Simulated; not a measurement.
# TiF3, r2SCAN +U: a self-consistent calculation at fixed positions

Program: an electronic-structure code (development build), plane waves with its own PAW datasets. The cell is a known structure type with other elements put in, at an estimated volume. It was generated, and needn't be a real material.

## Input

Lengths are in Å, energies in eV and positions fractional. Keys for the starting density, mixing and convergence are left out.

```yaml
crystal:
  lattice:
    - [3.92517051, 0.0, 0.0]
    - [0.0, 3.92517051, 0.0]
    - [0.0, 0.0, 3.92517051]
  atoms:
    - { symbol: Ti, position: [0.0, 0.0, 0.0], spin: 1.0 }
    - { symbol: F, position: [0.5, 0.0, 0.0] }
    - { symbol: F, position: [0.0, 0.5, 0.0] }
    - { symbol: F, position: [0.0, 0.0, 0.5] }
kpoints:
  mp_grid: { grid: [5, 5, 5], shift: [0.0, 0.0, 0.0] }
magnetization:
  spin_polarized: true
scf:
  occupations: { method: gaussian, width: 0.0124 }
hamiltonian:
  pseudopotentials: { kind: paw }
  xc: r2scan
  hubbard:
    projectors: all-electron-ortho-atomic
    sites: [{ species: Ti, l: d, u_eff: 5.76 }]
basis:
  ecutwfc: 500
```

## Result

- Free energy: -4936.7612 eV per cell, -1234.1903 eV per atom (its zero depends on the PAW datasets)
- Energy extrapolated to zero smearing: -4936.7612 eV per cell
- Valence electrons: 33
- k-points at the start of the run: 63 (the crystal's symmetry wasn't imposed)
- Spin: collinear
- Total spin moment of the cell: about 1.0 μB

Electrons near each atom are the smooth valence density's integral over a sphere (radii in Å: Ti 1.40, F 0.96). The spheres may overlap, only waves up to 11 Å⁻¹ are summed, and the values aren't ionic charges. The spin moments are the program's own, from other spheres that don't overlap.

| Atom | Electrons | Spin moment, μB |
|---|---|---|
| Ti 1 | 11.42 | 0.74 |
| F 2 | 6.83 | 0.02 |
| F 3 | 6.82 | 0.00 |
| F 4 | 6.82 | 0.00 |

Eigenvalues of the Hubbard occupation matrices (spin up; spin down):

- Ti 1 3d: 0.07 0.07 0.15 0.16 0.99; 0.05 0.06 0.07 0.15 0.15

Long-wave Fourier components of the smooth valence density, as its integral over the cell times exp(-iG·r), in electrons:

| h k l | d, Å | Re | Im |
|---|---|---|---|
| 0 0 1 | 3.925 | 14.5 | 0.00 |
| 0 1 0 | 3.925 | 14.5 | 0.00 |
| 1 0 0 | 3.925 | 14.4 | 0.00 |
| 0 1 1 | 2.776 | 1.27 | 0.00 |
| 0 1 -1 | 2.776 | 1.53 | 0.00 |
| 1 0 1 | 2.776 | 1.36 | 0.00 |
| 1 0 -1 | 2.776 | 1.36 | 0.00 |
| 1 1 0 | 2.776 | 1.36 | 0.00 |
| 1 -1 0 | 2.776 | 1.36 | 0.00 |
| 1 1 1 | 2.266 | -8.16 | 0.00 |
| 1 1 -1 | 2.266 | -8.02 | 0.00 |
| 1 -1 1 | 2.266 | -8.02 | 0.00 |
| 1 -1 -1 | 2.266 | -8.15 | 0.00 |
| 0 0 2 | 1.963 | 16.7 | 0.00 |

This state isn't known to be the ground state.
